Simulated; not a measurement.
# Zn2Fe2Sb2, PBE: a self-consistent calculation at fixed positions

Program: an electronic-structure code (development build), plane waves with its own PAW datasets. The cell is strained, with displaced atoms. It was generated, and needn't be a real material.

## Input

Lengths are in Å, energies in eV and positions fractional. Keys for the starting density, mixing and convergence are left out.

```yaml
crystal:
  lattice:
    - [-2.832713, 0.059398, 2.791608]
    - [2.893509, -0.025197, 2.852405]
    - [-0.084594, 5.650565, 0.034201]
  atoms:
    - { symbol: Zn, position: [0.021098, 0.536951, 0.739915] }
    - { symbol: Zn, position: [0.500895, 0.026696, 0.223928] }
    - { symbol: Fe, position: [0.092263, 0.495726, 0.249837] }
    - { symbol: Fe, position: [0.442812, 0.042973, 0.766556] }
    - { symbol: Sb, position: [0.959899, 0.008672, 0.016912] }
    - { symbol: Sb, position: [0.491833, 0.448445, 0.490881] }
kpoints:
  mp_grid: { grid: [5, 5, 3], shift: [0.0, 0.5, 0.5] }
magnetization:
  spin_polarized: false
scf:
  occupations: { method: fermi_dirac }
  lower_state_search: "off"
hamiltonian:
  pseudopotentials: { kind: paw }
  xc: pbe
basis:
  ecutwfc: 420
```

## Result

- Free energy: -28560.7088 eV per cell, -4760.1181 eV per atom (its zero depends on the PAW datasets)
- Energy extrapolated to zero smearing: -28560.6111 eV per cell
- Valence electrons: 86
- k-points at the start of the run: 38
- Spin: not polarised

Electrons near each atom are the smooth valence density's integral over a sphere (radii in Å: Zn 1.40, Fe 1.40, Sb 1.40). The spheres may overlap, only waves up to 11 Å⁻¹ are summed, and the values aren't ionic charges.

| Atom | Electrons |
|---|---|
| Zn 1 | 11.74 |
| Zn 2 | 12.21 |
| Fe 3 | 16.35 |
| Fe 4 | 16.17 |
| Sb 5 | 13.91 |
| Sb 6 | 13.96 |

Long-wave Fourier components of the smooth valence density, as its integral over the cell times exp(-iG·r), in electrons:

| h k l | d, Å | Re | Im |
|---|---|---|---|
| 0 0 1 | 5.648 | 2.52 | -2.03 |
| 0 1 0 | 4.062 | 0.20 | -7.39 |
| 1 0 0 | 3.975 | -1.72 | -10.9 |
| 0 1 -1 | 3.317 | 22.6 | -4.26 |
| 1 0 1 | 3.297 | 14.5 | -1.88 |
| 0 1 1 | 3.279 | 20.8 | 7.87 |
| 1 0 -1 | 3.207 | 16.1 | 6.78 |
| 1 -1 0 | 2.862 | -18.0 | -2.05 |
| 0 0 2 | 2.824 | -21.1 | -2.17 |
| 1 1 0 | 2.821 | -19.9 | 14.0 |
| 1 -1 1 | 2.584 | 10.1 | 2.43 |
| 1 1 1 | 2.537 | 3.76 | -3.74 |
| 1 -1 -1 | 2.522 | -13.4 | 4.68 |
| 1 1 -1 | 2.511 | -6.71 | 0.92 |

This state isn't known to be the ground state.
